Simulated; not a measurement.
# Ge2Hf2O8, PBE: a self-consistent calculation at fixed positions

Program: an electronic-structure code (development build), plane waves with its own PAW datasets. The cell is strained, with displaced atoms. It was generated, and needn't be a real material.

## Input

Lengths are in Å, energies in eV and positions fractional. Keys for the starting density, mixing and convergence are left out.

```yaml
crystal:
  lattice:
    - [-0.03501, 4.773597, 0.063599]
    - [4.819751, -0.03501, -0.108527]
    - [2.509525, 2.300639, -5.086592]
  atoms:
    - { symbol: Ge, position: [0.968521, 0.004068, 0.02426] }
    - { symbol: Ge, position: [0.749926, 0.256754, 0.491158] }
    - { symbol: Hf, position: [0.508425, 0.505895, 0.013015] }
    - { symbol: Hf, position: [0.284115, 0.737551, 0.492593] }
    - { symbol: O, position: [0.281214, 0.342973, 0.83593] }
    - { symbol: O, position: [0.078679, 0.141432, 0.335738] }
    - { symbol: O, position: [0.89484, 0.843155, 0.843917] }
    - { symbol: O, position: [0.59409, 0.527459, 0.331775] }
    - { symbol: O, position: [0.502724, 0.922929, 0.643174] }
    - { symbol: O, position: [0.638658, 0.074096, 0.201935] }
    - { symbol: O, position: [0.818018, 0.456756, 0.685915] }
    - { symbol: O, position: [0.184013, 0.719579, 0.169463] }
kpoints:
  mp_grid: { grid: [4, 4, 4], shift: [0.5, 0.0, 0.5] }
magnetization:
  spin_polarized: false
scf:
  occupations: { method: fermi_dirac }
  lower_state_search: "off"
hamiltonian:
  pseudopotentials: { kind: paw }
  xc: pbe
basis:
  ecutwfc: 420
```

## Result

- Free energy: -44579.9213 eV per cell, -3714.9934 eV per atom (its zero depends on the PAW datasets)
- Energy extrapolated to zero smearing: -44579.9213 eV per cell
- Valence electrons: 128
- k-points at the start of the run: 32
- Spin: not polarised

Electrons near each atom are the smooth valence density's integral over a sphere (radii in Å: Ge 1.40, Hf 1.40, O 0.95). The spheres may overlap, only waves up to 11 Å⁻¹ are summed, and the values aren't ionic charges.

| Atom | Electrons |
|---|---|
| Ge 1 | 14.97 |
| Ge 2 | 15.46 |
| Hf 3 | 24.40 |
| Hf 4 | 24.52 |
| O 5 | 5.84 |
| O 6 | 5.84 |
| O 7 | 5.88 |
| O 8 | 6.04 |
| O 9 | 5.97 |
| O 10 | 6.00 |
| O 11 | 5.78 |
| O 12 | 5.84 |

Long-wave Fourier components of the smooth valence density, as the integral over the cell of the density times exp(-iG·r), in electrons:

| h k l | d, Å | Re | Im |
|---|---|---|---|
| 0 0 1 | 5.059 | -1.08 | -6.06 |
| 0 1 1 | 4.427 | -7.28 | -9.42 |
| 1 0 0 | 4.361 | -15.2 | -3.29 |
| 0 1 0 | 4.274 | -10.2 | 10.7 |
| 1 0 1 | 4.273 | -4.08 | 10.1 |
| 1 -1 0 | 3.413 | 1.97 | 6.54 |
| 1 1 1 | 3.367 | -0.68 | -0.52 |
| 1 -1 -1 | 2.899 | 49.6 | -3.03 |
| 0 1 2 | 2.823 | -3.60 | 5.50 |
| 1 1 2 | 2.820 | 49.9 | -4.09 |
| 1 0 -1 | 2.789 | 1.31 | 4.76 |
| 1 1 0 | 2.786 | 49.3 | -1.96 |
| 1 -1 1 | 2.765 | 52.7 | -2.05 |
| 1 0 2 | 2.720 | -7.24 | -1.58 |

This state isn't known to be the ground state.
